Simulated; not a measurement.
# O2Ni, a composed functional: a self-consistent calculation at fixed positions

Program: an electronic-structure code (development build), plane waves with its own PAW datasets. The cell is a known structure type with other elements put in, at an estimated volume. It was generated, and needn't be a real material.

## Input

Lengths are in Å, energies in eV and positions fractional. Keys for the starting density, mixing and convergence are left out.

```yaml
crystal:
  lattice:
    - [1.398562, 2.422376, 0.0]
    - [-1.398562, 2.422376, 0.0]
    - [0.0, 0.0, 4.204709]
  atoms:
    - { symbol: O, position: [0.3333, 0.3334, 0.2], spin: 0.0 }
    - { symbol: O, position: [0.6667, 0.6666, 0.8], spin: 0.0 }
    - { symbol: Ni, position: [0.0, 0.0, 0.0], spin: 2.0 }
kpoints:
  mp_grid: { grid: [5, 5, 3], shift: [0, 0, 0] }
magnetization:
  spin_polarized: true
scf:
  occupations: { method: fermi_dirac }
hamiltonian:
  pseudopotentials: { kind: paw }
  xc: { exchange: pbesol, correlation: pbesol, exx: { coeff: 0.303 } }
basis:
  ecutwfc: 420
```

## Result

The hybrid ran on the mesh above. Its free energy and density were then corrected to a 7×7×4 mesh, by adding the change that a PBEsol run showed between the two meshes.

- Free energy: -6937.7362 eV per cell, -2312.5787 eV per atom (its zero depends on the PAW datasets)
- Valence electrons: 30
- k-points at the start of the run: 24
- Spin: collinear, with every site's spin moment under 0.01 μB

Electrons near each atom are the smooth valence density's integral over a sphere (radii in Å: O 0.95, Ni 1.38). The spheres may overlap, only waves up to 11 Å⁻¹ are summed, and the values aren't ionic charges.

| Atom | Electrons |
|---|---|
| O 1 | 5.74 |
| O 2 | 5.74 |
| Ni 3 | 19.73 |

Long-wave Fourier components of the smooth valence density, as its integral over the cell times exp(-iG·r), in electrons:

| h k l | d, Å | Re | Im |
|---|---|---|---|
| 0 0 1 | 4.205 | 18.2 | 0.00 |
| 0 1 0 | 2.422 | 8.16 | 0.00 |
| 1 0 0 | 2.422 | 8.16 | 0.00 |
| 1 1 0 | 2.422 | 8.16 | 0.00 |
| 0 0 2 | 2.102 | 5.72 | 0.00 |
| 0 1 1 | 2.099 | 4.54 | 0.00 |
| 0 1 -1 | 2.099 | 15.1 | 0.00 |
| 1 0 1 | 2.099 | 4.54 | 0.00 |
| 1 0 -1 | 2.099 | 15.1 | 0.00 |
| 1 1 1 | 2.099 | 15.1 | 0.00 |
| 1 1 -1 | 2.099 | 4.54 | 0.00 |
| 0 1 2 | 1.588 | 7.86 | 0.00 |
| 0 1 -2 | 1.588 | 11.9 | 0.00 |
| 1 0 2 | 1.588 | 7.86 | 0.00 |

This state isn't known to be the ground state.
